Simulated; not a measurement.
# NiSnF6, PBE +U: a self-consistent calculation at fixed positions

Program: an electronic-structure code (development build), plane waves with its own PAW datasets. The cell is strained, with displaced atoms. It was generated, and needn't be a real material.

## Input

Lengths are in Å, energies in eV and positions fractional. Keys for the starting density, mixing and convergence are left out.

```yaml
crystal:
  lattice:
    - [2.44574, 4.155447, 0.063563]
    - [-2.655788, 4.276719, -0.078764]
    - [-2.459036, 1.458179, 4.49833]
  atoms:
    - { symbol: Ni, position: [0.482423, 0.012651, 0.499744] }
    - { symbol: Sn, position: [0.002969, 0.999729, 0.001121] }
    - { symbol: F, position: [0.412158, 0.569788, 0.250397] }
    - { symbol: F, position: [0.010486, 0.159913, 0.26133] }
    - { symbol: F, position: [0.808681, 0.756498, 0.267655] }
    - { symbol: F, position: [0.577132, 0.437091, 0.753339] }
    - { symbol: F, position: [0.993775, 0.816998, 0.743385] }
    - { symbol: F, position: [0.191712, 0.222705, 0.761004] }
kpoints:
  mp_grid: { grid: [4, 5, 4], shift: [0.0, 0.5, 0.0] }
magnetization:
  spin_polarized: true
scf:
  occupations: { method: fermi_dirac, width: 0.0161 }
hamiltonian:
  pseudopotentials: { kind: paw }
  xc: pbe
  hubbard:
    projectors: all-electron-ortho-atomic
    sites: [{ species: Ni, l: d, u_eff: 4.81 }]
basis:
  ecutwfc: 420
```

## Result

- Free energy: -16711.6778 eV per cell, -2088.9597 eV per atom (its zero depends on the PAW datasets)
- Energy extrapolated to zero smearing: -16711.6778 eV per cell
- Valence electrons: 74
- k-points at the start of the run: 42
- Spin: collinear
- Total spin moment of the cell: about 2.0 μB

Electrons near each atom are the smooth valence density's integral over a sphere (radii in Å: Ni 1.38, Sn 1.40, F 0.96). The spheres may overlap, only waves up to 11 Å⁻¹ are summed, and the values aren't ionic charges. The spin moments are the program's own, from other spheres that don't overlap.

| Atom | Electrons | Spin moment, μB |
|---|---|---|
| Ni 1 | 16.51 | 1.80 |
| Sn 2 | 13.36 | 0.00 |
| F 3 | 6.73 | 0.02 |
| F 4 | 6.75 | 0.02 |
| F 5 | 6.72 | 0.02 |
| F 6 | 6.71 | 0.02 |
| F 7 | 6.71 | 0.02 |
| F 8 | 6.79 | 0.02 |

Eigenvalues of the Hubbard occupation matrices (spin up; spin down):

- Ni 1 3d: 1.00 1.00 1.00 1.00 1.00; 0.07 0.08 1.00 1.00 1.00

Long-wave Fourier components of the smooth valence density, as the integral over the cell of the density times exp(-iG·r), in electrons:

| h k l | d, Å | Re | Im |
|---|---|---|---|
| 0 0 1 | 4.567 | -5.79 | -0.07 |
| 0 1 1 | 4.176 | 1.06 | -0.02 |
| 1 0 0 | 4.128 | 1.14 | -2.34 |
| 1 1 0 | 4.028 | 1.58 | -0.85 |
| 0 1 0 | 3.821 | 19.8 | -0.37 |
| 1 1 1 | 3.586 | 19.2 | -0.37 |
| 1 0 -1 | 3.549 | 17.8 | 0.71 |
| 1 0 1 | 2.733 | 23.3 | 0.28 |
| 1 1 -1 | 2.659 | 23.4 | 0.25 |
| 0 1 2 | 2.653 | 23.8 | -1.45 |
| 1 -1 -1 | 2.546 | 4.80 | 2.34 |
| 1 2 1 | 2.511 | 6.50 | -1.98 |
| 2 1 0 | 2.410 | 7.24 | 0.81 |
| 0 1 -1 | 2.387 | -10.5 | 0.30 |

This state isn't known to be the ground state.
